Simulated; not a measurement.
# Fe2V4O8, a composed functional: a self-consistent calculation at fixed positions

Program: an electronic-structure code (development build), plane waves with its own PAW datasets. The cell is strained, with displaced atoms. It was generated, and needn't be a real material.

## Input

Lengths are in Å, energies in eV and positions fractional. Keys for the starting density, mixing and convergence are left out.

```yaml
crystal:
  lattice:
    - [-0.04266, 4.368664, 4.297479]
    - [4.276172, -0.025442, 4.28026]
    - [4.261862, 4.337135, -0.011132]
  atoms:
    - { symbol: Fe, position: [0.998378, 0.002556, 0.014179] }
    - { symbol: Fe, position: [0.239869, 0.238607, 0.262427] }
    - { symbol: V, position: [0.640946, 0.614549, 0.620003] }
    - { symbol: V, position: [0.143702, 0.600292, 0.635343] }
    - { symbol: V, position: [0.607558, 0.66048, 0.113553] }
    - { symbol: V, position: [0.653794, 0.139539, 0.607324] }
    - { symbol: O, position: [0.34523, 0.416742, 0.39001] }
    - { symbol: O, position: [0.42499, 0.864959, 0.857229] }
    - { symbol: O, position: [0.392259, 0.382316, 0.847879] }
    - { symbol: O, position: [0.883479, 0.380597, 0.887793] }
    - { symbol: O, position: [0.8491, 0.376403, 0.386669] }
    - { symbol: O, position: [0.857839, 0.882339, 0.884233] }
    - { symbol: O, position: [0.359539, 0.862536, 0.379506] }
    - { symbol: O, position: [0.85378, 0.856924, 0.423781] }
kpoints:
  mp_grid: { grid: [4, 4, 4], shift: [0.5, 0.5, 0.5] }
magnetization:
  spin_polarized: false
scf:
  occupations: { method: fermi_dirac, width: 0.0773 }
  lower_state_search: "off"
hamiltonian:
  pseudopotentials: { kind: paw }
  xc: { exchange: { slater: 0.25, rpbe: 0.75 }, correlation: pbe }
basis:
  ecutwfc: 420
```

## Result

- Free energy: -25021.4223 eV per cell, -1787.2445 eV per atom (its zero depends on the PAW datasets)
- Energy extrapolated to zero smearing: -25021.1940 eV per cell
- Valence electrons: 132
- k-points at the start of the run: 32
- Spin: not polarised

Electrons near each atom are the smooth valence density's integral over a sphere (radii in Å: Fe 1.40, V 1.40, O 0.95). The spheres may overlap, only waves up to 11 Å⁻¹ are summed, and the values aren't ionic charges.

| Atom | Electrons |
|---|---|
| Fe 1 | 15.81 |
| Fe 2 | 15.85 |
| V 3 | 12.46 |
| V 4 | 12.69 |
| V 5 | 12.53 |
| V 6 | 12.63 |
| O 7 | 5.66 |
| O 8 | 5.66 |
| O 9 | 5.66 |
| O 10 | 5.64 |
| O 11 | 5.72 |
| O 12 | 5.64 |
| O 13 | 5.68 |
| O 14 | 5.68 |

Long-wave Fourier components of the smooth valence density, as the integral over the cell of the density times exp(-iG·r), in electrons:

| h k l | d, Å | Re | Im |
|---|---|---|---|
| 1 0 0 | 5.019 | -1.51 | 3.72 |
| 0 1 0 | 4.992 | -2.70 | 2.32 |
| 0 0 1 | 4.971 | -4.69 | 2.55 |
| 1 1 1 | 4.954 | -6.75 | -3.65 |
| 1 0 1 | 4.365 | -3.03 | -1.02 |
| 1 1 0 | 4.294 | 0.51 | -2.12 |
| 0 1 1 | 4.290 | 4.35 | -1.64 |
| 1 -1 0 | 3.080 | 22.7 | 8.01 |
| 2 1 1 | 3.063 | 22.8 | 0.57 |
| 0 1 -1 | 3.059 | 23.6 | 6.62 |
| 1 0 -1 | 3.045 | 23.2 | 2.24 |
| 1 1 2 | 3.040 | 23.0 | -2.49 |
| 1 2 1 | 3.025 | 23.2 | 2.74 |
| 2 0 1 | 2.636 | 29.4 | 18.1 |

This state isn't known to be the ground state. Spin polarisation was switched off, and a magnetic state may lie much lower.
